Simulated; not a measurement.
# LiBC4N4, PBE: a self-consistent calculation at fixed positions

Program: an electronic-structure code (development build), plane waves with its own PAW datasets. The cell is a known structure type with other elements put in, then strained and with its atoms displaced. It was generated, and needn't be a real material.

## Input

Lengths are in Å, energies in eV and positions fractional. Keys for the starting density, mixing and convergence are left out.

```yaml
crystal:
  lattice:
    - [5.496598, -0.002673, 0.022931]
    - [-0.002673, 5.517871, 0.012021]
    - [0.022931, 0.012021, 5.528715]
  atoms:
    - { symbol: Li, position: [0.501813, 0.496772, 0.50199] }
    - { symbol: B, position: [0.994986, 0.003512, 0.002054] }
    - { symbol: C, position: [0.837334, 0.161316, 0.169506] }
    - { symbol: C, position: [0.16555, 0.162617, 0.826553] }
    - { symbol: C, position: [0.169394, 0.837349, 0.162724] }
    - { symbol: C, position: [0.831027, 0.834553, 0.831657] }
    - { symbol: "N", position: [0.711838, 0.282014, 0.287924] }
    - { symbol: "N", position: [0.285624, 0.287128, 0.70936] }
    - { symbol: "N", position: [0.289812, 0.708991, 0.286413] }
    - { symbol: "N", position: [0.706759, 0.712504, 0.709934] }
kpoints:
  mp_grid: { grid: [4, 3, 3], shift: [0.5, 0.5, 0.0] }
magnetization:
  spin_polarized: false
scf:
  occupations: { method: fermi_dirac }
  lower_state_search: "off"
hamiltonian:
  pseudopotentials: { kind: paw }
  xc: pbe
basis:
  ecutwfc: 420
```

## Result

- Free energy: -2900.4169 eV per cell, -290.0417 eV per atom (its zero depends on the PAW datasets)
- Energy extrapolated to zero smearing: -2900.4169 eV per cell
- Valence electrons: 42
- k-points at the start of the run: 18
- Spin: not polarised

Electrons near each atom are the smooth valence density's integral over a sphere (radii in Å: Li 1.40, B 1.15, C 1.06, N 1.02). The spheres may overlap, only waves up to 11 Å⁻¹ are summed, and the values aren't ionic charges.

| Atom | Electrons |
|---|---|
| Li 1 | 3.33 |
| B 2 | 3.96 |
| C 3 | 4.79 |
| C 4 | 4.78 |
| C 5 | 4.62 |
| C 6 | 4.65 |
| N 7 | 5.28 |
| N 8 | 5.32 |
| N 9 | 5.20 |
| N 10 | 5.24 |

Long-wave Fourier components of the smooth valence density, as its integral over the cell times exp(-iG·r), in electrons:

| h k l | d, Å | Re | Im |
|---|---|---|---|
| 0 0 1 | 5.529 | 1.96 | 0.06 |
| 0 1 0 | 5.518 | 2.55 | -0.12 |
| 1 0 0 | 5.497 | 2.03 | 0.01 |
| 1 0 1 | 3.914 | 7.72 | -0.07 |
| 0 1 1 | 3.914 | 7.63 | 0.14 |
| 0 1 -1 | 3.897 | 7.74 | 0.33 |
| 1 -1 0 | 3.896 | 7.79 | 0.53 |
| 1 1 0 | 3.892 | 7.70 | -0.10 |
| 1 0 -1 | 3.882 | 7.54 | 0.04 |
| 1 1 1 | 3.196 | 1.14 | -19.2 |
| 1 -1 1 | 3.189 | 0.55 | 19.1 |
| 1 -1 -1 | 3.180 | 0.27 | -19.0 |
| 1 1 -1 | 3.169 | 0.48 | 19.0 |
| 0 0 2 | 2.764 | -12.2 | -0.43 |

This state isn't known to be the ground state.
